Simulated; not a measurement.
# H2Ga2S8K2, BLYP: a self-consistent calculation at fixed positions

Program: an electronic-structure code (development build), plane waves with its own PAW datasets. The cell is a known structure type with other elements put in, at an estimated volume. It was generated, and needn't be a real material.

## Input

Lengths are in Å, energies in eV and positions fractional. Keys for the starting density, mixing and convergence are left out.

```yaml
crystal:
  lattice:
    - [6.17906, 0.0, 0.0]
    - [0.0, 6.34521, 0.0]
    - [-2.543345, 0.0, 7.831326]
  atoms:
    - { symbol: H, position: [0.22959, 0.13737, 0.55137] }
    - { symbol: H, position: [0.77041, 0.63737, 0.44863] }
    - { symbol: Ga, position: [0.2207, 0.6024, 0.32269] }
    - { symbol: Ga, position: [0.7793, 0.1024, 0.67731] }
    - { symbol: S, position: [0.0145, 0.872, 0.2949] }
    - { symbol: S, position: [0.9855, 0.372, 0.7051] }
    - { symbol: S, position: [0.0279, 0.8633, 0.7226] }
    - { symbol: S, position: [0.9721, 0.3633, 0.2774] }
    - { symbol: S, position: [0.5793, 0.101, 0.8377] }
    - { symbol: S, position: [0.4207, 0.601, 0.1623] }
    - { symbol: S, position: [0.5685, 0.0412, 0.4259] }
    - { symbol: S, position: [0.4315, 0.5412, 0.5741] }
    - { symbol: K, position: [0.2665, 0.117, 0.0638] }
    - { symbol: K, position: [0.7335, 0.617, 0.9362] }
kpoints:
  mp_grid: { grid: [3, 3, 3], shift: [0.5, 0.5, 0.5] }
magnetization:
  spin_polarized: false
scf:
  occupations: { method: gaussian, width: 0.0174 }
  lower_state_search: "off"
hamiltonian:
  pseudopotentials: { kind: paw }
  xc: blyp
basis:
  ecutwfc: 420
```

## Result

- Free energy: -17951.2786 eV per cell, -1282.2342 eV per atom (its zero depends on the PAW datasets)
- Energy extrapolated to zero smearing: -17951.2754 eV per cell
- Valence electrons: 94
- k-points at the start of the run: 10
- Spin: not polarised

Electrons near each atom are the smooth valence density's integral over a sphere (radii in Å: H 0.66, Ga 1.40, S 1.32, K 1.40). The spheres may overlap, only waves up to 11 Å⁻¹ are summed, and the values aren't ionic charges.

| Atom | Electrons |
|---|---|
| H 1 | 0.38 |
| H 2 | 0.38 |
| Ga 3 | 13.20 |
| Ga 4 | 13.20 |
| S 5 | 5.19 |
| S 6 | 5.19 |
| S 7 | 5.20 |
| S 8 | 5.20 |
| S 9 | 5.30 |
| S 10 | 5.30 |
| S 11 | 5.17 |
| S 12 | 5.17 |
| K 13 | 7.85 |
| K 14 | 7.85 |

Long-wave Fourier components of the smooth valence density, as its integral over the cell times exp(-iG·r), in electrons:

| h k l | d, Å | Re | Im |
|---|---|---|---|
| 0 0 1 | 7.831 | -6.34 | 0.00 |
| 1 0 0 | 5.877 | 4.65 | 0.00 |
| 1 0 -1 | 5.604 | 22.2 | 0.00 |
| 0 1 1 | 4.930 | 11.6 | 14.3 |
| 0 1 -1 | 4.930 | -11.6 | -14.3 |
| 1 1 0 | 4.312 | 7.55 | 11.1 |
| 1 -1 0 | 4.312 | -7.55 | 11.1 |
| 1 1 -1 | 4.201 | -11.6 | -17.3 |
| 1 -1 -1 | 4.201 | 11.6 | -17.3 |
| 1 0 1 | 4.128 | -27.7 | 0.00 |
| 0 0 2 | 3.916 | -15.0 | 0.00 |
| 1 0 -2 | 3.854 | -17.5 | 0.00 |
| 1 1 1 | 3.460 | -11.3 | -13.0 |
| 1 -1 1 | 3.460 | 11.3 | -13.0 |

This state isn't known to be the ground state.
